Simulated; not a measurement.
# Ga6Ca6N6, a composed functional: a self-consistent calculation at fixed positions

Program: an electronic-structure code (development build), plane waves with its own PAW datasets. The cell is a slab in vacuum. It was generated, and needn't be a real material.

## Input

Lengths are in Å, energies in eV and positions fractional. Keys for the starting density, mixing and convergence are left out.

```yaml
crystal:
  lattice:
    - [7.574036, 0.0, 0.0]
    - [-0.003631, 3.576382, 0.0]
    - [0.0, 0.0, 26.03130725]
  atoms:
    - { symbol: Ga, position: [0.075874, 0.983578, 0.32869118] }
    - { symbol: Ga, position: [0.084826, 0.023144, 0.46579689] }
    - { symbol: Ga, position: [0.090449, 0.977795, 0.5993128] }
    - { symbol: Ga, position: [0.916014, 0.500701, 0.39767955] }
    - { symbol: Ga, position: [0.914601, 0.496949, 0.53463466] }
    - { symbol: Ga, position: [0.926692, 0.517642, 0.67284039] }
    - { symbol: Ca, position: [0.644675, 0.04854, 0.32652989] }
    - { symbol: Ca, position: [0.652127, 0.995175, 0.46939727] }
    - { symbol: Ca, position: [0.647112, 0.991697, 0.60361335] }
    - { symbol: Ca, position: [0.367383, 0.460733, 0.39491938] }
    - { symbol: Ca, position: [0.358026, 0.489156, 0.53319469] }
    - { symbol: Ca, position: [0.352628, 0.493013, 0.66865698] }
    - { symbol: "N", position: [0.34146, 0.967653, 0.32979736] }
    - { symbol: "N", position: [0.329041, 0.989448, 0.46525261] }
    - { symbol: "N", position: [0.337209, 0.972173, 0.60136311] }
    - { symbol: "N", position: [0.679218, 0.500854, 0.39625279] }
    - { symbol: "N", position: [0.674343, 0.51263, 0.53854681] }
    - { symbol: "N", position: [0.688569, 0.475046, 0.67347011] }
kpoints:
  mp_grid: { grid: [3, 5, 1], shift: [0.5, 0.5, 0.0] }
magnetization:
  spin_polarized: false
scf:
  occupations: { method: fermi_dirac, width: 0.1369 }
  lower_state_search: "off"
hamiltonian:
  pseudopotentials: { kind: paw }
  xc: { exchange: r2scan, correlation: pbe }
efield:
  axis: 3
  dipole_correction: true
  amplitude: -0.12
basis:
  ecutwfc: 500
```

## Result

- Free energy: -35987.5507 eV per cell, -1999.3084 eV per atom (its zero depends on the PAW datasets)
- Energy extrapolated to zero smearing: -35987.4634 eV per cell
- Valence electrons: 168
- k-points at the start of the run: 8
- Spin: not polarised

Electrons near each atom are the smooth valence density's integral over a sphere (radii in Å: Ga 1.40, Ca 1.40, N 1.02). The spheres may overlap, only waves up to 11 Å⁻¹ are summed, and the values aren't ionic charges.

| Atom | Electrons |
|---|---|
| Ga 1 | 11.91 |
| Ga 2 | 12.27 |
| Ga 3 | 12.26 |
| Ga 4 | 12.41 |
| Ga 5 | 12.35 |
| Ga 6 | 12.25 |
| Ca 7 | 8.50 |
| Ca 8 | 8.57 |
| Ca 9 | 8.63 |
| Ca 10 | 8.60 |
| Ca 11 | 8.62 |
| Ca 12 | 8.47 |
| N 13 | 4.70 |
| N 14 | 4.87 |
| N 15 | 4.90 |
| N 16 | 4.92 |
| N 17 | 4.92 |
| N 18 | 4.76 |

Long-wave Fourier components of the smooth valence density, as its integral over the cell times exp(-iG·r), in electrons:

| h k l | d, Å | Re | Im |
|---|---|---|---|
| 0 0 1 | 26.031 | -125 | -0.02 |
| 0 0 2 | 13.016 | 34.7 | -0.38 |
| 0 0 3 | 8.677 | 28.7 | 1.24 |
| 1 0 0 | 7.574 | 16.9 | 0.90 |
| 1 0 1 | 7.272 | -15.4 | 0.38 |
| 1 0 -1 | 7.272 | -9.41 | -1.08 |
| 1 0 2 | 6.546 | 4.27 | -0.62 |
| 1 0 -2 | 6.546 | 2.03 | -0.32 |
| 0 0 4 | 6.508 | -28.9 | -2.10 |
| 1 0 3 | 5.706 | 6.47 | -0.88 |
| 1 0 -3 | 5.706 | -0.89 | 1.45 |
| 0 0 5 | 5.206 | -5.26 | 2.39 |
| 1 0 4 | 4.936 | -6.47 | 2.21 |
| 1 0 -4 | 4.936 | 2.57 | -0.76 |

This state isn't known to be the ground state.
